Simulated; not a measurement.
# Sb4Na4Ti4O2, PBE +U: a self-consistent calculation at fixed positions

Program: an electronic-structure code (development build), plane waves with its own PAW datasets. The cell matches entry 1521710 of the Crystallography Open Database, at 0.978 times its volume per atom.

## Input

Lengths are in Å, energies in eV and positions fractional. Keys for the starting density, mixing and convergence are left out.

```yaml
crystal:
  lattice:
    - [0.0, 4.12218377, 0.0]
    - [2.06109188, -2.06109188, 8.21832249]
    - [-4.12218377, 0.0, 16.43664498]
  atoms:
    - { symbol: Sb, position: [0.060745, 0.12149, 0.060745] }
    - { symbol: Sb, position: [0.560745, 0.12149, 0.560745] }
    - { symbol: Sb, position: [0.439255, 0.87851, 0.439255] }
    - { symbol: Sb, position: [0.939255, 0.87851, 0.939255] }
    - { symbol: Na, position: [0.1594, 0.3188, 0.1594] }
    - { symbol: Na, position: [0.6594, 0.3188, 0.6594] }
    - { symbol: Na, position: [0.3406, 0.6812, 0.3406] }
    - { symbol: Na, position: [0.8406, 0.6812, 0.8406] }
    - { symbol: Ti, position: [0.0, 0.0, 0.5] }
    - { symbol: Ti, position: [0.5, 0.0, 0.0] }
    - { symbol: Ti, position: [0.25, 0.5, 0.75] }
    - { symbol: Ti, position: [0.75, 0.5, 0.25] }
    - { symbol: O, position: [0.25, 0.5, 0.25] }
    - { symbol: O, position: [0.75, 0.5, 0.75] }
kpoints:
  mp_grid: { grid: [5, 5, 3], shift: [0.0, 0.0, 0.5] }
magnetization:
  spin_polarized: true
scf:
  occupations: { method: fermi_dirac }
hamiltonian:
  pseudopotentials: { kind: paw }
  xc: pbe
  hubbard:
    projectors: all-electron-ortho-atomic
    sites: [{ species: Ti, l: d, u_eff: 5.11 }]
basis:
  ecutwfc: 420
```

## Result

- Free energy: -43011.4378 eV per cell, -3072.2456 eV per atom (its zero depends on the PAW datasets)
- Energy extrapolated to zero smearing: -43011.3995 eV per cell
- Valence electrons: 156
- k-points at the start of the run: 24
- Spin: collinear
- Total spin moment of the cell: about 4.4 μB

Electrons near each atom are the smooth valence density's integral over a sphere (radii in Å: Sb 1.40, Na 1.40, Ti 1.40, O 0.95). The spheres may overlap, only waves up to 11 Å⁻¹ are summed, and the values aren't ionic charges. The spin moments are the program's own, from other spheres that don't overlap.

| Atom | Electrons | Spin moment, μB |
|---|---|---|
| Sb 1 | 13.34 | -0.10 |
| Sb 2 | 13.34 | -0.10 |
| Sb 3 | 13.34 | -0.10 |
| Sb 4 | 13.34 | -0.10 |
| Na 5 | 8.31 | -0.01 |
| Na 6 | 8.31 | -0.01 |
| Na 7 | 8.31 | -0.01 |
| Na 8 | 8.31 | -0.01 |
| Ti 9 | 11.05 | 0.85 |
| Ti 10 | 11.05 | 0.85 |
| Ti 11 | 11.05 | 0.85 |
| Ti 12 | 11.05 | 0.85 |
| O 13 | 5.79 | -0.07 |
| O 14 | 5.79 | -0.07 |

Long-wave Fourier components of the smooth valence density, as its integral over the cell times exp(-iG·r), in electrons:

| h k l | d, Å | Re | Im |
|---|---|---|---|
| 0 1 2 | 8.218 | 36.1 | 0.00 |
| 0 2 4 | 4.109 | -3.44 | 0.00 |
| 1 0 1 | 3.998 | 9.34 | 0.00 |
| 1 -1 -1 | 3.998 | 9.34 | 0.00 |
| 0 0 2 | 3.998 | 9.33 | 0.00 |
| 0 1 0 | 3.998 | 9.33 | 0.00 |
| 1 1 3 | 3.294 | -8.11 | 0.00 |
| 1 -2 -3 | 3.294 | -8.11 | 0.00 |
| 0 1 4 | 3.294 | -8.09 | 0.00 |
| 0 2 2 | 3.294 | -8.10 | 0.00 |
| 1 -1 1 | 2.915 | 41.5 | 0.00 |
| 1 0 -1 | 2.915 | 41.5 | 0.00 |
| 1 0 3 | 2.747 | -33.7 | 0.00 |
| 1 -1 -3 | 2.747 | -33.7 | 0.00 |

This state isn't known to be the ground state.
